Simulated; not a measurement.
# CoHoC2, PBE: a self-consistent calculation at fixed positions

Program: an electronic-structure code (development build), plane waves with its own PAW datasets. The cell is a known structure type with other elements put in, at an estimated volume. It was generated, and needn't be a real material.

## Input

Lengths are in Å, energies in eV and positions fractional. Keys for the starting density, mixing and convergence are left out.

```yaml
crystal:
  lattice:
    - [-3.560451, 0.0, 0.0]
    - [0.0, -2.262349, 3.032939]
    - [0.0, 2.262349, 3.032939]
  atoms:
    - { symbol: Co, position: [0.5, 0.612, 0.612], spin: 2.18, spin_axis: [0.0, 0.0, 1.0] }
    - { symbol: Ho, position: [0.0, 0.0, 0.0], spin: 2.91, spin_axis: [0.86603, 0.0, -0.5] }
    - { symbol: C, position: [0.5, 0.149, 0.455] }
    - { symbol: C, position: [0.5, 0.455, 0.149] }
kpoints:
  mp_grid: { grid: [5, 5, 5], shift: [0.5, 0.0, 0.0] }
magnetization:
  noncollinear: true
  spin_orbit: false
scf:
  occupations: { method: fermi_dirac }
hamiltonian:
  pseudopotentials: { kind: paw }
  xc: pbe
basis:
  ecutwfc: 420
```

## Result

The moments were held by a constraint that the input above leaves out: spin_locking {"lock_directions": true}.

- Free energy: -16948.5023 eV per cell, -4237.1256 eV per atom (its zero depends on the PAW datasets)
- Energy extrapolated to zero smearing: -16948.4528 eV per cell
- Valence electrons: 46
- k-points at the start of the run: 27
- Spin: spinor wavefunctions
- Total spin moment of the cell: about (3.2, 0.0, -1.9) μB

Electrons near each atom are the smooth valence density's integral over a sphere (radii in Å: Co 1.39, Ho 1.40, C 1.06). The spheres may overlap, only waves up to 11 Å⁻¹ are summed, and the values aren't ionic charges. The spin moments are the program's own, under a smooth weight round each atom that overlaps its neighbours', so an atom can show some of a neighbour's spin and they needn't add up to the total.

| Atom | Electrons | Spin moment (x, y, z), μB |
|---|---|---|
| Co 1 | 17.47 | 0.01, 0.00, 0.00 |
| Ho 2 | 18.91 | 3.11, 0.00, -1.79 |
| C 3 | 4.21 | 0.02, 0.00, -0.01 |
| C 4 | 4.21 | 0.02, 0.00, -0.01 |

Long-wave Fourier components of the smooth valence density, as its integral over the cell times exp(-iG·r), in electrons:

| h k l | d, Å | Re | Im |
|---|---|---|---|
| 0 1 0 | 3.627 | 3.68 | 5.95 |
| 0 0 1 | 3.627 | 3.68 | 5.95 |
| 1 0 0 | 3.561 | -4.13 | 0.00 |
| 0 1 1 | 3.033 | 11.8 | -9.70 |
| 1 0 1 | 2.541 | 21.3 | -5.34 |
| 1 0 -1 | 2.541 | 21.3 | 5.34 |
| 1 1 0 | 2.541 | 21.3 | -5.34 |
| 1 -1 0 | 2.541 | 21.3 | 5.34 |
| 1 1 1 | 2.309 | 11.7 | 8.58 |
| 1 -1 -1 | 2.309 | 11.7 | -8.58 |
| 0 1 -1 | 2.262 | 20.0 | 0.00 |
| 1 1 -1 | 1.909 | 0.47 | 0.00 |
| 1 -1 1 | 1.909 | 0.47 | 0.00 |
| 0 2 1 | 1.846 | 13.9 | 8.22 |

An open f shell has many self-consistent states, and a run often ends in a higher one.
